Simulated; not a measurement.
# ScCl4, r2SCAN: a self-consistent calculation at fixed positions

Program: an electronic-structure code (development build), plane waves with its own PAW datasets. The system is an isolated atom, molecule or cluster in a periodic box.

## Input

Lengths are in Å, energies in eV and positions fractional. Keys for the starting density, mixing and convergence are left out.

```yaml
crystal:
  lattice:
    - [15.264929, 0.0, 0.0]
    - [0.0, 15.009989, 0.0]
    - [0.0, 0.0, 14.832676]
  atoms:
    - { symbol: Sc, position: [0.499714565, 0.459463125, 0.546496566] }
    - { symbol: Cl, position: [0.633727225, 0.39735919, 0.62305333] }
    - { symbol: Cl, position: [0.475049789, 0.627506203, 0.602224809] }
    - { symbol: Cl, position: [0.366272775, 0.372493797, 0.575009035] }
    - { symbol: Cl, position: [0.533444756, 0.458356319, 0.37694667] }
kpoints:
  mp_grid: { grid: [1, 1, 1], shift: [0.0, 0.0, 0.0] }
magnetization:
  spin_polarized: false
scf:
  occupations: { method: fermi_dirac }
  lower_state_search: "off"
hamiltonian:
  pseudopotentials: { kind: paw }
  xc: r2scan
basis:
  ecutwfc: 500
```

## Result

- Free energy: -6481.3858 eV per cell, -1296.2772 eV per atom (its zero depends on the PAW datasets)
- Energy extrapolated to zero smearing: -6481.2386 eV per cell
- Valence electrons: 39
- k-points at the start of the run: 1
- Spin: not polarised

Electrons near each atom are the smooth valence density's integral over a sphere (radii in Å: Sc 1.40, Cl 1.28). The spheres may overlap, only waves up to 11 Å⁻¹ are summed, and the values aren't ionic charges.

| Atom | Electrons |
|---|---|
| Sc 1 | 9.22 |
| Cl 2 | 6.09 |
| Cl 3 | 6.04 |
| Cl 4 | 6.12 |
| Cl 5 | 6.07 |

Long-wave Fourier components of the smooth valence density, as its integral over the cell times exp(-iG·r), in electrons:

| h k l | d, Å | Re | Im |
|---|---|---|---|
| 1 0 0 | 15.265 | -33.1 | 0.34 |
| 0 1 0 | 15.010 | -31.7 | -8.52 |
| 0 0 1 | 14.833 | -31.3 | 10.2 |
| 1 1 0 | 10.703 | 27.8 | 4.24 |
| 1 -1 0 | 10.703 | 26.8 | -6.48 |
| 1 0 1 | 10.638 | 27.1 | -6.68 |
| 1 0 -1 | 10.638 | 26.3 | 8.14 |
| 0 1 1 | 10.550 | 27.2 | 0.07 |
| 0 1 -1 | 10.550 | 23.9 | 13.9 |
| 1 1 1 | 8.679 | -22.2 | 1.17 |
| 1 1 -1 | 8.679 | -21.7 | -9.87 |
| 1 -1 1 | 8.679 | -22.5 | 8.83 |
| 1 -1 -1 | 8.679 | -22.2 | 0.37 |
| 2 0 0 | 7.633 | 19.9 | -0.60 |

This state isn't known to be the ground state.
